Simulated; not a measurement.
# NaAg, HSE06: a self-consistent calculation at fixed positions

Program: an electronic-structure code (development build), plane waves with its own PAW datasets. The cell is a known structure type with other elements put in, then strained and with its atoms displaced. It was generated, and needn't be a real material.

## Input

Lengths are in Å, energies in eV and positions fractional. Keys for the starting density, mixing and convergence are left out.

```yaml
crystal:
  lattice:
    - [3.454357, -0.015781, -0.010508]
    - [-0.015781, 3.507361, -0.000936]
    - [-0.010508, -0.000936, 3.453011]
  atoms:
    - { symbol: Na, position: [0.008217, 0.01415, 0.982191] }
    - { symbol: Ag, position: [0.506181, 0.489266, 0.477116] }
kpoints:
  mp_grid: { grid: [3, 3, 3], shift: [0, 0, 0] }
magnetization:
  spin_polarized: false
scf:
  occupations: { method: fermi_dirac, width: 0.1234 }
hamiltonian:
  pseudopotentials: { kind: paw }
  xc: hse06
basis:
  ecutwfc: 420
```

## Result

The hybrid ran on the mesh above. Its free energy and density were then corrected to a 5×5×5 mesh, by adding the change that a PBE run showed between the two meshes.

- Free energy: -9080.2296 eV per cell, -4540.1148 eV per atom (its zero depends on the PAW datasets)
- Valence electrons: 28
- k-points at the start of the run: 14
- Spin: not polarised

Electrons near each atom are the smooth valence density's integral over a sphere (radii in Å: Na 1.40, Ag 1.40). The spheres may overlap, only waves up to 11 Å⁻¹ are summed, and the values aren't ionic charges.

| Atom | Electrons |
|---|---|
| Na 1 | 8.40 |
| Ag 2 | 18.00 |

Long-wave Fourier components of the smooth valence density, as its integral over the cell times exp(-iG·r), in electrons:

| h k l | d, Å | Re | Im |
|---|---|---|---|
| 0 1 0 | 3.507 | -6.94 | -1.58 |
| 1 0 0 | 3.454 | -6.86 | 0.18 |
| 0 0 1 | 3.453 | -6.75 | -1.20 |
| 1 -1 0 | 2.472 | 16.8 | -0.91 |
| 0 1 -1 | 2.461 | 16.6 | -2.02 |
| 0 1 1 | 2.460 | 16.5 | 2.38 |
| 1 1 0 | 2.450 | 16.6 | -0.54 |
| 1 0 -1 | 2.450 | 16.4 | -2.92 |
| 1 0 1 | 2.435 | 16.5 | 1.47 |
| 1 -1 -1 | 2.014 | -2.85 | 1.70 |
| 1 -1 1 | 2.006 | -3.12 | 0.48 |
| 1 1 -1 | 2.003 | -3.17 | -0.37 |
| 1 1 1 | 1.994 | -2.90 | -1.59 |
| 0 2 0 | 1.754 | 11.5 | 0.09 |

This state isn't known to be the ground state.
